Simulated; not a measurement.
# Au2YIO4, PBE: a self-consistent calculation at fixed positions

Program: an electronic-structure code (development build), plane waves with its own PAW datasets. The cell is a known structure type with other elements put in, then strained and with its atoms displaced. It was generated, and needn't be a real material.

## Input

Lengths are in Å, energies in eV and positions fractional. Keys for the starting density, mixing and convergence are left out.

```yaml
crystal:
  lattice:
    - [3.795162, -0.006296, 0.001184]
    - [-0.006296, 3.72575, 0.005719]
    - [0.002902, 0.014016, 9.106211]
  atoms:
    - { symbol: Au, position: [0.500413, 0.487479, 0.739027] }
    - { symbol: Au, position: [0.484472, 0.516389, 0.26486] }
    - { symbol: "Y", position: [0.00375, 0.003304, 0.002388] }
    - { symbol: I, position: [0.996711, 0.98908, 0.503026] }
    - { symbol: O, position: [0.50359, 0.011905, 0.861183] }
    - { symbol: O, position: [0.988401, 0.510525, 0.846145] }
    - { symbol: O, position: [0.48922, 0.010815, 0.149416] }
    - { symbol: O, position: [0.000791, 0.497111, 0.14703] }
kpoints:
  mp_grid: { grid: [5, 5, 2], shift: [0.0, 0.5, 0.5] }
magnetization:
  spin_polarized: false
scf:
  occupations: { method: fermi_dirac }
  lower_state_search: "off"
hamiltonian:
  pseudopotentials: { kind: paw }
  xc: pbe
basis:
  ecutwfc: 420
```

## Result

- Free energy: -39925.8798 eV per cell, -4990.7350 eV per atom (its zero depends on the PAW datasets)
- Energy extrapolated to zero smearing: -39925.8209 eV per cell
- Valence electrons: 90
- k-points at the start of the run: 25
- Spin: not polarised

Electrons near each atom are the smooth valence density's integral over a sphere (radii in Å: Au 1.40, Y 1.40, I 1.40, O 0.95). The spheres may overlap, only waves up to 11 Å⁻¹ are summed, and the values aren't ionic charges.

| Atom | Electrons |
|---|---|
| Au 1 | 17.76 |
| Au 2 | 17.74 |
| Y 3 | 9.11 |
| I 4 | 14.96 |
| O 5 | 5.62 |
| O 6 | 5.61 |
| O 7 | 5.61 |
| O 8 | 5.62 |

Long-wave Fourier components of the smooth valence density, as its integral over the cell times exp(-iG·r), in electrons:

| h k l | d, Å | Re | Im |
|---|---|---|---|
| 0 0 1 | 9.106 | 5.13 | 0.09 |
| 0 0 2 | 4.553 | -14.8 | 0.02 |
| 1 0 0 | 3.795 | -8.66 | -1.10 |
| 0 1 0 | 3.726 | -8.60 | 0.53 |
| 1 0 1 | 3.504 | -5.24 | 0.13 |
| 1 0 -1 | 3.502 | -1.31 | -0.52 |
| 0 1 1 | 3.452 | -0.63 | -1.48 |
| 0 1 -1 | 3.445 | -4.62 | -1.03 |
| 0 0 3 | 3.035 | -15.8 | 0.40 |
| 1 0 2 | 2.916 | 36.1 | -0.25 |
| 1 0 -2 | 2.914 | 37.0 | 2.44 |
| 0 1 2 | 2.888 | 36.9 | -0.43 |
| 0 1 -2 | 2.879 | 38.0 | 1.14 |
| 1 -1 0 | 2.663 | 17.9 | -0.46 |

This state isn't known to be the ground state.
